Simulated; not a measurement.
# V4BaAs2, r2SCAN: a self-consistent calculation at fixed positions

Program: an electronic-structure code (development build), plane waves with its own PAW datasets. The cell is a known structure type with other elements put in, at an estimated volume. It was generated, and needn't be a real material.

## Input

Lengths are in Å, energies in eV and positions fractional. Keys for the starting density, mixing and convergence are left out.

```yaml
crystal:
  lattice:
    - [2.16044689, 3.74200256, 0.0]
    - [-2.16044689, 3.74200256, 0.0]
    - [0.0, -2.49466905, 8.3257633]
  atoms:
    - { symbol: V, position: [0.1438, 0.1438, 0.4314] }
    - { symbol: V, position: [0.8562, 0.8562, 0.5686] }
    - { symbol: V, position: [0.4423, 0.4423, 0.3269] }
    - { symbol: V, position: [0.5577, 0.5577, 0.6731] }
    - { symbol: Ba, position: [0.0, 0.0, 0.0] }
    - { symbol: As, position: [0.2436, 0.2436, 0.7308] }
    - { symbol: As, position: [0.7564, 0.7564, 0.2692] }
kpoints:
  mp_grid: { grid: [5, 5, 2], shift: [0.0, 0.0, 0.5] }
magnetization:
  spin_polarized: false
scf:
  occupations: { method: fermi_dirac }
  lower_state_search: "off"
hamiltonian:
  pseudopotentials: { kind: paw }
  xc: r2scan
basis:
  ecutwfc: 500
```

## Result

- Free energy: -27365.0121 eV per cell, -3909.2874 eV per atom (its zero depends on the PAW datasets)
- Energy extrapolated to zero smearing: -27364.8907 eV per cell
- Valence electrons: 92
- k-points at the start of the run: 15
- Spin: not polarised

Electrons near each atom are the smooth valence density's integral over a sphere (radii in Å: V 1.40, Ba 1.40, As 1.40). The spheres may overlap, only waves up to 11 Å⁻¹ are summed, and the values aren't ionic charges.

| Atom | Electrons |
|---|---|
| V 1 | 12.27 |
| V 2 | 12.27 |
| V 3 | 12.28 |
| V 4 | 12.28 |
| Ba 5 | 7.43 |
| As 6 | 14.40 |
| As 7 | 14.40 |

Long-wave Fourier components of the smooth valence density, as its integral over the cell times exp(-iG·r), in electrons:

| h k l | d, Å | Re | Im |
|---|---|---|---|
| 0 0 1 | 8.326 | -28.4 | 0.00 |
| 0 0 2 | 4.163 | -16.0 | 0.00 |
| 0 1 0 | 3.701 | -0.43 | 0.00 |
| 1 1 -1 | 3.701 | -0.43 | 0.00 |
| 1 0 0 | 3.701 | -0.43 | 0.00 |
| 0 1 -1 | 3.585 | -8.09 | 0.00 |
| 1 1 0 | 3.585 | -8.09 | 0.00 |
| 1 0 -1 | 3.585 | -8.09 | 0.00 |
| 0 1 1 | 3.210 | 11.3 | 0.00 |
| 1 1 -2 | 3.210 | 11.3 | 0.00 |
| 1 0 1 | 3.210 | 11.3 | 0.00 |
| 0 1 -2 | 2.995 | 8.06 | 0.00 |
| 1 1 1 | 2.995 | 8.06 | 0.00 |
| 1 0 -2 | 2.995 | 8.06 | 0.00 |

This state isn't known to be the ground state.
